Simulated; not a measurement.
# La2Ru2B3Se2, a composed functional: a self-consistent calculation at fixed positions

Program: an electronic-structure code (development build), plane waves with its own PAW datasets. The cell is a slab in vacuum. It was generated, and needn't be a real material.

## Input

Lengths are in Å, energies in eV and positions fractional. Keys for the starting density, mixing and convergence are left out.

```yaml
crystal:
  lattice:
    - [4.051988, 0.0, 0.0]
    - [1.975584, -9.65623, 0.0]
    - [0.0, 0.0, 11.49179]
  atoms:
    - { symbol: La, position: [0.681327, 0.711559, 0.256037] }
    - { symbol: La, position: [0.296899, 0.401652, 0.138543] }
    - { symbol: Ru, position: [0.984597, 0.052151, 0.188736], spin: 2.0 }
    - { symbol: Ru, position: [0.479732, 0.997677, 0.012931], spin: 2.0 }
    - { symbol: B, position: [0.200593, 0.585281, 0.290457] }
    - { symbol: B, position: [0.718444, 0.522292, 0.104379] }
    - { symbol: B, position: [0.458366, 0.044716, 0.180131] }
    - { symbol: Se, position: [0.089926, 0.823387, 0.041192] }
    - { symbol: Se, position: [0.886609, 0.306651, 0.330355] }
kpoints:
  mp_grid: { grid: [5, 2, 1], shift: [0.0, 0.0, 0.0] }
magnetization:
  spin_polarized: true
scf:
  occupations: { method: cold, width: 0.0313 }
hamiltonian:
  pseudopotentials: { kind: paw }
  xc: { exchange: r2scan, correlation: pbesol }
basis:
  ecutwfc: 500
```

## Result

- Free energy: -35776.9734 eV per cell, -3975.2193 eV per atom (its zero depends on the PAW datasets)
- Energy extrapolated to zero smearing: -35776.9734 eV per cell
- Valence electrons: 95
- k-points at the start of the run: 6
- Spin: collinear
- Total spin moment of the cell: about 3.0 μB

Electrons near each atom are the smooth valence density's integral over a sphere (radii in Å: La 1.40, Ru 1.40, B 1.15, Se 1.40). The spheres may overlap, only waves up to 11 Å⁻¹ are summed, and the values aren't ionic charges. The spin moments are the program's own, from other spheres that don't overlap.

| Atom | Electrons | Spin moment, μB |
|---|---|---|
| La 1 | 8.38 | 0.01 |
| La 2 | 8.41 | 0.00 |
| Ru 3 | 15.11 | 0.82 |
| Ru 4 | 14.99 | 0.98 |
| B 5 | 2.59 | 0.19 |
| B 6 | 2.58 | -0.11 |
| B 7 | 3.15 | -0.10 |
| Se 8 | 14.96 | 0.02 |
| Se 9 | 14.82 | 0.05 |

Long-wave Fourier components of the smooth valence density, as its integral over the cell times exp(-iG·r), in electrons:

| h k l | d, Å | Re | Im |
|---|---|---|---|
| 0 0 1 | 11.492 | 37.4 | -58.1 |
| 0 1 0 | 9.656 | 18.1 | -0.54 |
| 0 1 1 | 7.393 | 15.9 | 12.5 |
| 0 1 -1 | 7.393 | 31.3 | 16.1 |
| 0 0 2 | 5.746 | -4.05 | -17.3 |
| 0 1 2 | 4.938 | 23.1 | 1.22 |
| 0 1 -2 | 4.938 | 5.73 | 26.5 |
| 0 2 0 | 4.828 | 5.99 | 11.6 |
| 0 2 1 | 4.451 | 18.7 | 7.83 |
| 0 2 -1 | 4.451 | 15.4 | 6.36 |
| 1 0 0 | 3.970 | 14.7 | 0.34 |
| 1 1 0 | 3.961 | 7.36 | -7.84 |
| 0 0 3 | 3.831 | 16.2 | -3.35 |
| 1 0 1 | 3.752 | 2.56 | -28.6 |

This state isn't known to be the ground state.
